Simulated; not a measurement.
# Nb2I6, r2SCAN: a self-consistent calculation at fixed positions

Program: an electronic-structure code (development build), plane waves with its own PAW datasets. The cell is a known structure type with other elements put in, at an estimated volume. It was generated, and needn't be a real material.

## Input

Lengths are in Å, energies in eV and positions fractional. Keys for the starting density, mixing and convergence are left out.

```yaml
crystal:
  lattice:
    - [4.243301, 7.34961, 0.0]
    - [-4.243301, 7.34961, 0.0]
    - [0.0, 0.0, 4.69727]
  atoms:
    - { symbol: Nb, position: [0.3333, 0.3334, 0.25] }
    - { symbol: Nb, position: [0.6666, 0.6667, 0.75] }
    - { symbol: I, position: [0.375, 0.917, 0.25] }
    - { symbol: I, position: [0.083, 0.292, 0.75] }
    - { symbol: I, position: [0.708, 0.375, 0.25] }
    - { symbol: I, position: [0.625, 0.083, 0.75] }
    - { symbol: I, position: [0.917, 0.708, 0.25] }
    - { symbol: I, position: [0.292, 0.625, 0.75] }
kpoints:
  mp_grid: { grid: [3, 3, 4], shift: [0.0, 0.0, 0.0] }
magnetization:
  spin_polarized: false
scf:
  occupations: { method: tetrahedron }
  lower_state_search: "off"
hamiltonian:
  pseudopotentials: { kind: paw }
  xc: r2scan
basis:
  ecutwfc: 500
```

## Result

- Free energy: -54293.7718 eV per cell, -6786.7215 eV per atom (its zero depends on the PAW datasets)
- Valence electrons: 128
- k-points at the start of the run: 15
- Spin: not polarised

Electrons near each atom are the smooth valence density's integral over a sphere (radii in Å: Nb 1.40, I 1.40). The spheres may overlap, only waves up to 11 Å⁻¹ are summed, and the values aren't ionic charges.

| Atom | Electrons |
|---|---|
| Nb 1 | 10.75 |
| Nb 2 | 10.75 |
| I 3 | 15.03 |
| I 4 | 15.03 |
| I 5 | 15.03 |
| I 6 | 15.03 |
| I 7 | 15.03 |
| I 8 | 15.03 |

Long-wave Fourier components of the smooth valence density, as the integral over the cell of the density times exp(-iG·r), in electrons:

| h k l | d, Å | Re | Im |
|---|---|---|---|
| 0 1 0 | 7.350 | -14.4 | 0.00 |
| 1 0 0 | 7.350 | -14.4 | 0.00 |
| 1 1 0 | 7.350 | -14.4 | 0.00 |
| 1 -1 0 | 4.243 | -13.0 | 0.01 |
| 1 2 0 | 4.243 | -13.0 | -0.01 |
| 2 1 0 | 4.243 | -13.0 | 0.01 |
| 0 1 1 | 3.958 | 3.99 | 0.00 |
| 0 1 -1 | 3.958 | -3.99 | 0.00 |
| 1 0 1 | 3.958 | 3.98 | 0.00 |
| 1 0 -1 | 3.958 | -3.98 | 0.00 |
| 1 1 1 | 3.958 | -3.98 | 0.00 |
| 1 1 -1 | 3.958 | 3.98 | 0.00 |
| 0 2 0 | 3.675 | -16.4 | 0.01 |
| 2 0 0 | 3.675 | -16.4 | 0.00 |

This state isn't known to be the ground state.
